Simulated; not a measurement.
# Fe2S2O4Cl6, PBE: a self-consistent calculation at fixed positions

Program: an electronic-structure code (development build), plane waves with its own PAW datasets. The cell is a known structure type with other elements put in, then strained and with its atoms displaced. It was generated, and needn't be a real material.

## Input

Lengths are in Å, energies in eV and positions fractional. Keys for the starting density, mixing and convergence are left out.

```yaml
crystal:
  lattice:
    - [6.180518, 0.0291, 0.036781]
    - [-2.388113, 7.314042, 0.060843]
    - [-2.195103, -1.394927, 7.382419]
  atoms:
    - { symbol: Fe, position: [0.309997, 0.811716, 0.170909] }
    - { symbol: Fe, position: [0.684231, 0.175266, 0.844039] }
    - { symbol: S, position: [0.379678, 0.747169, 0.774646] }
    - { symbol: S, position: [0.66547, 0.251409, 0.234536] }
    - { symbol: O, position: [0.380021, 0.746122, 0.940881] }
    - { symbol: O, position: [0.617803, 0.234911, 0.051113] }
    - { symbol: O, position: [0.562108, 0.943022, 0.741557] }
    - { symbol: O, position: [0.413921, 0.083698, 0.232761] }
    - { symbol: Cl, position: [0.480025, 0.698925, 0.351851] }
    - { symbol: Cl, position: [0.538298, 0.311237, 0.639572] }
    - { symbol: Cl, position: [0.911973, 0.716108, 0.08448] }
    - { symbol: Cl, position: [0.056344, 0.271034, 0.913719] }
    - { symbol: Cl, position: [0.119503, 0.787301, 0.639205] }
    - { symbol: Cl, position: [0.961497, 0.191326, 0.369828] }
kpoints:
  mp_grid: { grid: [3, 3, 3], shift: [0.0, 0.5, 0.0] }
magnetization:
  spin_polarized: false
scf:
  occupations: { method: fermi_dirac }
  lower_state_search: "off"
hamiltonian:
  pseudopotentials: { kind: paw }
  xc: pbe
basis:
  ecutwfc: 420
```

## Result

- Free energy: -19505.6177 eV per cell, -1393.2584 eV per atom (its zero depends on the PAW datasets)
- Energy extrapolated to zero smearing: -19505.3569 eV per cell
- Valence electrons: 110
- k-points at the start of the run: 14
- Spin: not polarised

Electrons near each atom are the smooth valence density's integral over a sphere (radii in Å: Fe 1.40, S 1.32, O 0.95, Cl 1.28). The spheres may overlap, only waves up to 11 Å⁻¹ are summed, and the values aren't ionic charges.

| Atom | Electrons |
|---|---|
| Fe 1 | 16.07 |
| Fe 2 | 16.70 |
| S 3 | 8.49 |
| S 4 | 7.51 |
| O 5 | 6.20 |
| O 6 | 6.12 |
| O 7 | 5.79 |
| O 8 | 5.65 |
| Cl 9 | 6.36 |
| Cl 10 | 6.20 |
| Cl 11 | 6.18 |
| Cl 12 | 6.23 |
| Cl 13 | 6.57 |
| Cl 14 | 6.24 |

Long-wave Fourier components of the smooth valence density, as its integral over the cell times exp(-iG·r), in electrons:

| h k l | d, Å | Re | Im |
|---|---|---|---|
| 0 0 1 | 7.409 | 22.4 | -0.41 |
| 0 1 0 | 7.214 | 20.0 | -0.09 |
| 0 1 -1 | 5.687 | -5.79 | -0.98 |
| 1 0 0 | 5.586 | -25.5 | -1.02 |
| 1 -1 0 | 5.395 | -46.0 | 1.77 |
| 1 0 -1 | 5.340 | 8.44 | 4.33 |
| 1 -1 -1 | 4.773 | -12.7 | 2.84 |
| 0 1 1 | 4.770 | 15.9 | -0.45 |
| 1 -1 1 | 4.040 | -24.4 | -2.85 |
| 1 1 -1 | 3.932 | 20.3 | 1.49 |
| 1 0 1 | 3.909 | -18.2 | 0.36 |
| 1 1 0 | 3.830 | 24.5 | -1.66 |
| 0 0 2 | 3.705 | -19.1 | 0.20 |
| 1 0 -2 | 3.663 | 30.5 | 1.54 |

This state isn't known to be the ground state.
